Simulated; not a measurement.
# TiIF, a composed functional: a self-consistent calculation at fixed positions

Program: an electronic-structure code (development build), plane waves with its own PAW datasets. The system is an isolated atom, molecule or cluster in a periodic box.

## Input

Lengths are in Å, energies in eV and positions fractional. Keys for the starting density, mixing and convergence are left out.

```yaml
crystal:
  lattice:
    - [9.304738, 0.0, 0.0]
    - [0.0, 10.995211, 0.0]
    - [0.0, 0.0, 12.337886]
  atoms:
    - { symbol: Ti, position: [0.512993477, 0.519625006, 0.46996466], spin: 1 }
    - { symbol: I, position: [0.455531793, 0.385495461, 0.656456228] }
    - { symbol: F, position: [0.544468207, 0.614504539, 0.343543772] }
kpoints:
  mp_grid: { grid: [1, 1, 1], shift: [0.0, 0.0, 0.0] }
magnetization:
  spin_polarized: true
scf:
  occupations: { method: fermi_dirac, width: 0.0303 }
hamiltonian:
  pseudopotentials: { kind: paw }
  xc: { exchange: r2scan, correlation: pbe }
basis:
  ecutwfc: 500
```

## Result

- Free energy: -10841.6469 eV per cell, -3613.8823 eV per atom (its zero depends on the PAW datasets)
- Energy extrapolated to zero smearing: -10841.6469 eV per cell
- Valence electrons: 36
- k-points at the start of the run: 1
- Spin: collinear
- Total spin moment of the cell: about 2.0 μB

Electrons near each atom are the smooth valence density's integral over a sphere (radii in Å: Ti 1.40, I 1.40, F 0.96). The spheres may overlap, only waves up to 11 Å⁻¹ are summed, and the values aren't ionic charges. The spin moments are the program's own, from other spheres that don't overlap.

| Atom | Electrons | Spin moment, μB |
|---|---|---|
| Ti 1 | 10.63 | 1.07 |
| I 2 | 15.09 | -0.05 |
| F 3 | 6.71 | -0.04 |

Long-wave Fourier components of the smooth valence density, as its integral over the cell times exp(-iG·r), in electrons:

| h k l | d, Å | Re | Im |
|---|---|---|---|
| 0 0 1 | 12.338 | -24.0 | 5.81 |
| 0 1 0 | 10.995 | -28.6 | -4.79 |
| 1 0 0 | 9.305 | -33.0 | -1.62 |
| 0 1 1 | 8.209 | 32.7 | -1.60 |
| 0 1 -1 | 8.209 | 7.04 | 5.64 |
| 1 0 1 | 7.429 | 27.6 | -4.44 |
| 1 0 -1 | 7.429 | 16.9 | 5.45 |
| 1 1 0 | 7.103 | 22.3 | 5.03 |
| 1 -1 0 | 7.103 | 30.5 | -3.17 |
| 0 0 2 | 6.169 | 0.95 | -3.91 |
| 1 1 1 | 6.156 | -31.8 | 0.03 |
| 1 1 -1 | 6.156 | -0.56 | -3.71 |
| 1 -1 1 | 6.156 | -12.9 | 5.73 |
| 1 -1 -1 | 6.156 | -28.5 | -2.68 |

This state isn't known to be the ground state.
